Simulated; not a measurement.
# SrHGeGa, PBE: a self-consistent calculation at fixed positions

Program: an electronic-structure code (development build), plane waves with its own PAW datasets. The cell matches entry 4124013 of the Crystallography Open Database, at 0.976 times its volume per atom.

## Input

Lengths are in Å, energies in eV and positions fractional. Keys for the starting density, mixing and convergence are left out.

```yaml
crystal:
  lattice:
    - [4.187791, 0.0, 0.0]
    - [-2.093896, 3.626738, 0.0]
    - [0.0, 0.0, 4.928721]
  atoms:
    - { symbol: Sr, position: [0.0, 0.0, 0.0] }
    - { symbol: H, position: [0.6667, 0.3333, 0.9056] }
    - { symbol: Ge, position: [0.3333, 0.6667, 0.4402] }
    - { symbol: Ga, position: [0.6667, 0.3333, 0.5585] }
kpoints:
  mp_grid: { grid: [5, 5, 4], shift: [0.0, 0.0, 0.5] }
magnetization:
  spin_polarized: false
scf:
  occupations: { method: fermi_dirac }
  lower_state_search: "off"
hamiltonian:
  pseudopotentials: { kind: paw }
  xc: pbe
basis:
  ecutwfc: 420
```

## Result

- Free energy: -11639.9501 eV per cell, -2909.9875 eV per atom (its zero depends on the PAW datasets)
- Energy extrapolated to zero smearing: -11639.9490 eV per cell
- Valence electrons: 38
- k-points at the start of the run: 30
- Spin: not polarised

Electrons near each atom are the smooth valence density's integral over a sphere (radii in Å: Sr 1.40, H 0.66, Ge 1.40, Ga 1.40). The spheres may overlap, only waves up to 11 Å⁻¹ are summed, and the values aren't ionic charges.

| Atom | Electrons |
|---|---|
| Sr 1 | 8.07 |
| H 2 | 0.70 |
| Ge 3 | 13.13 |
| Ga 4 | 12.32 |

Long-wave Fourier components of the smooth valence density, as its integral over the cell times exp(-iG·r), in electrons:

| h k l | d, Å | Re | Im |
|---|---|---|---|
| 0 0 1 | 4.929 | -13.7 | 0.07 |
| 1 0 0 | 3.627 | -5.17 | 0.00 |
| 0 1 0 | 3.627 | -5.17 | 0.00 |
| 1 -1 0 | 3.627 | -5.18 | 0.00 |
| 0 1 1 | 2.921 | 19.0 | -1.00 |
| 0 1 -1 | 2.921 | 6.59 | -0.93 |
| 1 0 1 | 2.921 | 6.59 | 0.93 |
| 1 0 -1 | 2.921 | 19.0 | 1.00 |
| 1 -1 1 | 2.921 | 19.0 | -1.00 |
| 1 -1 -1 | 2.921 | 6.60 | -0.93 |
| 0 0 2 | 2.464 | 15.9 | 0.95 |
| 1 1 0 | 2.094 | 17.7 | 0.00 |
| 1 -2 0 | 2.094 | 17.7 | 0.00 |
| 2 -1 0 | 2.094 | 17.7 | 0.00 |

This state isn't known to be the ground state.
